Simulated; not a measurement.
# Ag2GeSe4, a composed functional: a self-consistent calculation at fixed positions

Program: an electronic-structure code (development build), plane waves with its own PAW datasets. The cell is a known structure type with other elements put in, then strained and with its atoms displaced. It was generated, and needn't be a real material.

## Input

Lengths are in Å, energies in eV and positions fractional. Keys for the starting density, mixing and convergence are left out.

```yaml
crystal:
  lattice:
    - [0.00021, 5.449005, -0.005056]
    - [5.43902, 0.00021, 0.000684]
    - [2.718937, 2.72962, -5.405885]
  atoms:
    - { symbol: Ag, position: [0.242625, 0.758832, 0.482833] }
    - { symbol: Ge, position: [0.739847, 0.274359, 0.489793] }
    - { symbol: Se, position: [0.86294, 0.342594, 0.755905] }
    - { symbol: Se, position: [0.702053, 0.662642, 0.229863] }
    - { symbol: Se, position: [0.332083, 0.92247, 0.769645] }
    - { symbol: Se, position: [0.077569, 0.108898, 0.22543] }
    - { symbol: Ag, position: [0.517757, 0.512224, 0.968328] }
kpoints:
  mp_grid: { grid: [4, 4, 4], shift: [0.0, 0.0, 0.0] }
magnetization:
  spin_polarized: false
scf:
  occupations: { method: fermi_dirac }
  lower_state_search: "off"
hamiltonian:
  pseudopotentials: { kind: paw }
  xc: { exchange: r2scan, correlation: pbe }
basis:
  ecutwfc: 500
```

## Result

- Free energy: -41419.9858 eV per cell, -5917.1408 eV per atom (its zero depends on the PAW datasets)
- Energy extrapolated to zero smearing: -41419.9022 eV per cell
- Valence electrons: 116
- k-points at the start of the run: 36
- Spin: not polarised

Electrons near each atom are the smooth valence density's integral over a sphere (radii in Å: Ag 1.40, Ge 1.40, Se 1.40). The spheres may overlap, only waves up to 11 Å⁻¹ are summed, and the values aren't ionic charges.

| Atom | Electrons |
|---|---|
| Ag 1 | 18.21 |
| Ge 2 | 13.33 |
| Se 3 | 15.29 |
| Se 4 | 15.19 |
| Se 5 | 15.05 |
| Se 6 | 15.06 |
| Ag 7 | 18.20 |

Long-wave Fourier components of the smooth valence density, as its integral over the cell times exp(-iG·r), in electrons:

| h k l | d, Å | Re | Im |
|---|---|---|---|
| 0 0 1 | 5.404 | -6.17 | 0.90 |
| 1 0 1 | 4.869 | -8.03 | -3.28 |
| 1 0 0 | 4.862 | -5.78 | 2.58 |
| 0 1 0 | 4.859 | -8.85 | 3.64 |
| 0 1 1 | 4.858 | -4.02 | -4.68 |
| 1 1 1 | 3.850 | -7.21 | 0.52 |
| 1 -1 0 | 3.849 | -8.98 | -10.1 |
| 1 -1 1 | 3.137 | 40.4 | -35.1 |
| 1 1 2 | 3.137 | 33.8 | 46.0 |
| 1 1 0 | 3.134 | 35.3 | -44.1 |
| 1 -1 -1 | 3.133 | 32.9 | 39.7 |
| 1 0 2 | 3.008 | -15.8 | -13.6 |
| 0 1 -1 | 3.004 | -17.1 | -0.24 |
| 0 1 2 | 3.003 | -20.4 | 1.39 |

This state isn't known to be the ground state.
